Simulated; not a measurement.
# S4GaSiCd, r2SCAN: a self-consistent calculation at fixed positions

Program: an electronic-structure code (development build), plane waves with its own PAW datasets. The cell is a known structure type with other elements put in, then strained and with its atoms displaced. It was generated, and needn't be a real material.

## Input

Lengths are in Å, energies in eV and positions fractional. Keys for the starting density, mixing and convergence are left out.

```yaml
crystal:
  lattice:
    - [3.784231, 0.130953, -0.029084]
    - [-1.778707, 3.296594, -0.10516]
    - [-0.094534, -0.44926, 11.669701]
  atoms:
    - { symbol: S, position: [0.998641, 0.992562, 0.341191] }
    - { symbol: S, position: [0.349667, 0.660223, 0.104723] }
    - { symbol: Ga, position: [0.337674, 0.662282, 0.282156] }
    - { symbol: Si, position: [0.324637, 0.668409, 0.800314] }
    - { symbol: Cd, position: [0.993639, 0.995589, 0.540807] }
    - { symbol: S, position: [0.659545, 0.318168, 0.92716] }
    - { symbol: S, position: [0.323333, 0.671639, 0.611031] }
kpoints:
  mp_grid: { grid: [5, 5, 2], shift: [0.5, 0.5, 0.5] }
magnetization:
  spin_polarized: false
scf:
  occupations: { method: fermi_dirac }
  lower_state_search: "off"
hamiltonian:
  pseudopotentials: { kind: paw }
  xc: r2scan
basis:
  ecutwfc: 500
```

## Result

- Free energy: -16319.8986 eV per cell, -2331.4141 eV per atom (its zero depends on the PAW datasets)
- Energy extrapolated to zero smearing: -16319.8414 eV per cell
- Valence electrons: 61
- k-points at the start of the run: 25
- Spin: not polarised

Electrons near each atom are the smooth valence density's integral over a sphere (radii in Å: S 1.32, Ga 1.40, Si 1.40, Cd 1.40). The spheres may overlap, only waves up to 11 Å⁻¹ are summed, and the values aren't ionic charges.

| Atom | Electrons |
|---|---|
| S 1 | 5.58 |
| S 2 | 5.31 |
| Ga 3 | 12.52 |
| Si 4 | 3.01 |
| Cd 5 | 19.17 |
| S 6 | 4.98 |
| S 7 | 5.73 |

Long-wave Fourier components of the smooth valence density, as its integral over the cell times exp(-iG·r), in electrons:

| h k l | d, Å | Re | Im |
|---|---|---|---|
| 0 0 1 | 11.646 | -17.8 | -6.09 |
| 0 0 2 | 5.823 | 5.66 | -3.95 |
| 0 0 3 | 3.882 | -2.34 | 20.8 |
| 1 0 0 | 3.389 | 7.15 | -11.6 |
| 0 1 0 | 3.349 | 7.47 | 12.4 |
| 1 0 -1 | 3.297 | -8.52 | -1.77 |
| 0 1 -1 | 3.283 | -23.8 | -9.05 |
| 1 0 1 | 3.213 | -23.8 | 7.98 |
| 1 -1 0 | 3.199 | 7.79 | 12.1 |
| 0 1 1 | 3.158 | -7.47 | 0.76 |
| 1 -1 1 | 3.105 | -6.81 | 0.31 |
| 1 -1 -1 | 3.066 | -23.1 | -6.79 |
| 0 1 -2 | 3.000 | 11.4 | -3.34 |
| 1 0 -2 | 2.992 | 16.3 | 13.3 |

This state isn't known to be the ground state.
